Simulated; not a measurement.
# BCH5, PBE: a self-consistent calculation at fixed positions

Program: an electronic-structure code (development build), plane waves with its own PAW datasets. The system is an isolated atom, molecule or cluster in a periodic box.

## Input

Lengths are in Å, energies in eV and positions fractional. Keys for the starting density, mixing and convergence are left out.

```yaml
crystal:
  lattice:
    - [12.292532, 0.0, 0.0]
    - [0.0, 11.683298, 0.0]
    - [0.0, 0.0, 11.415857]
  atoms:
    - { symbol: B, position: [0.527774, 0.457981934, 0.477451539] }
    - { symbol: C, position: [0.444381764, 0.530020512, 0.546292895] }
    - { symbol: H, position: [0.519334265, 0.397031138, 0.406332474] }
    - { symbol: H, position: [0.622646221, 0.49184625, 0.512343302] }
    - { symbol: H, position: [0.462478251, 0.602968862, 0.580008771] }
    - { symbol: H, position: [0.377353779, 0.544380083, 0.468865885] }
    - { symbol: H, position: [0.401995537, 0.468968305, 0.593667526] }
kpoints:
  mp_grid: { grid: [1, 1, 1], shift: [0.0, 0.0, 0.0] }
magnetization:
  spin_polarized: false
scf:
  occupations: { method: methfessel_paxton, width: 0.0104 }
  lower_state_search: "off"
hamiltonian:
  pseudopotentials: { kind: paw }
  xc: pbe
basis:
  ecutwfc: 420
```

## Result

- Free energy: -485.1787 eV per cell, -69.3112 eV per atom (its zero depends on the PAW datasets)
- Energy extrapolated to zero smearing: -485.1787 eV per cell
- Valence electrons: 12
- k-points at the start of the run: 1
- Spin: not polarised

Electrons near each atom are the smooth valence density's integral over a sphere (radii in Å: B 1.15, C 1.06, H 0.66). The spheres may overlap, only waves up to 11 Å⁻¹ are summed, and the values aren't ionic charges.

| Atom | Electrons |
|---|---|
| B 1 | 3.36 |
| C 2 | 4.70 |
| H 3 | 0.88 |
| H 4 | 0.73 |
| H 5 | 1.05 |
| H 6 | 0.73 |
| H 7 | 0.92 |

Long-wave Fourier components of the smooth valence density, as its integral over the cell times exp(-iG·r), in electrons:

| h k l | d, Å | Re | Im |
|---|---|---|---|
| 1 0 0 | 12.293 | -10.5 | -1.42 |
| 0 1 0 | 11.683 | -11.0 | 0.01 |
| 0 0 1 | 11.416 | -10.9 | 1.04 |
| 1 1 0 | 8.469 | 10.3 | 1.37 |
| 1 -1 0 | 8.469 | 8.89 | 1.28 |
| 1 0 1 | 8.365 | 10.3 | 0.35 |
| 1 0 -1 | 8.365 | 8.81 | 2.11 |
| 0 1 1 | 8.165 | 9.21 | -1.10 |
| 0 1 -1 | 8.165 | 10.8 | 0.98 |
| 1 1 1 | 6.801 | -9.28 | -0.26 |
| 1 1 -1 | 6.801 | -9.46 | -2.03 |
| 1 -1 1 | 6.801 | -9.49 | -0.25 |
| 1 -1 -1 | 6.801 | -6.66 | -2.04 |
| 2 0 0 | 6.146 | 6.96 | 2.39 |

This state isn't known to be the ground state.
